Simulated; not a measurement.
# Ca2F3P, a composed functional: a self-consistent calculation at fixed positions

Program: an electronic-structure code (development build), plane waves with its own PAW datasets. The cell is a crystal's, with a point defect. It was generated, and needn't be a real material.

## Input

Lengths are in Å, energies in eV and positions fractional. Keys for the starting density, mixing and convergence are left out.

```yaml
crystal:
  lattice:
    - [-2.87508, 5.698548, 2.819101]
    - [2.840696, -0.009706, 2.804127]
    - [2.838167, 2.834406, -0.007177]
  atoms:
    - { symbol: Ca, position: [0.981259, 0.998158, 0.992226] }
    - { symbol: Ca, position: [0.51003, 0.49016, 0.00876] }
    - { symbol: F, position: [0.120983, 0.364417, 0.261635] }
    - { symbol: F, position: [0.619438, 0.90865, 0.244026] }
    - { symbol: F, position: [0.373486, 0.120251, 0.753957] }
    - { symbol: P, position: [0.87701, 0.613927, 0.761289] }
kpoints:
  mp_grid: { grid: [3, 5, 6], shift: [0.0, 0.0, 0.0] }
magnetization:
  spin_polarized: false
scf:
  occupations: { method: fermi_dirac }
  lower_state_search: "off"
hamiltonian:
  pseudopotentials: { kind: paw }
  xc: { exchange: rpbe, correlation: lyp }
basis:
  ecutwfc: 420
```

## Result

- Free energy: -6842.5085 eV per cell, -1140.4181 eV per atom (its zero depends on the PAW datasets)
- Energy extrapolated to zero smearing: -6842.3971 eV per cell
- Valence electrons: 46
- k-points at the start of the run: 46
- Spin: not polarised

Electrons near each atom are the smooth valence density's integral over a sphere (radii in Å: Ca 1.40, F 0.96, P 1.39). The spheres may overlap, only waves up to 11 Å⁻¹ are summed, and the values aren't ionic charges.

| Atom | Electrons |
|---|---|
| Ca 1 | 8.90 |
| Ca 2 | 8.56 |
| F 3 | 6.68 |
| F 4 | 6.72 |
| F 5 | 6.71 |
| P 6 | 4.63 |

Long-wave Fourier components of the smooth valence density, as its integral over the cell times exp(-iG·r), in electrons:

| h k l | d, Å | Re | Im |
|---|---|---|---|
| 1 0 0 | 6.572 | -1.83 | -0.48 |
| 1 0 1 | 3.422 | 2.07 | -0.18 |
| 0 1 1 | 3.419 | 1.75 | 2.28 |
| 0 1 0 | 3.396 | 3.58 | -4.03 |
| 2 0 0 | 3.286 | 12.5 | -2.80 |
| 1 -1 0 | 3.275 | 10.6 | 3.24 |
| 0 0 1 | 3.271 | 12.2 | -3.56 |
| 1 1 1 | 3.260 | 12.7 | 4.21 |
| 1 -1 -1 | 2.848 | -6.79 | -1.38 |
| 2 0 1 | 2.844 | -7.21 | 0.28 |
| 1 1 0 | 2.811 | -6.95 | 0.81 |
| 2 -1 0 | 2.616 | -1.55 | 3.82 |
| 1 0 -1 | 2.601 | -3.10 | 3.37 |
| 2 1 1 | 2.591 | -3.45 | 5.16 |

This state isn't known to be the ground state.
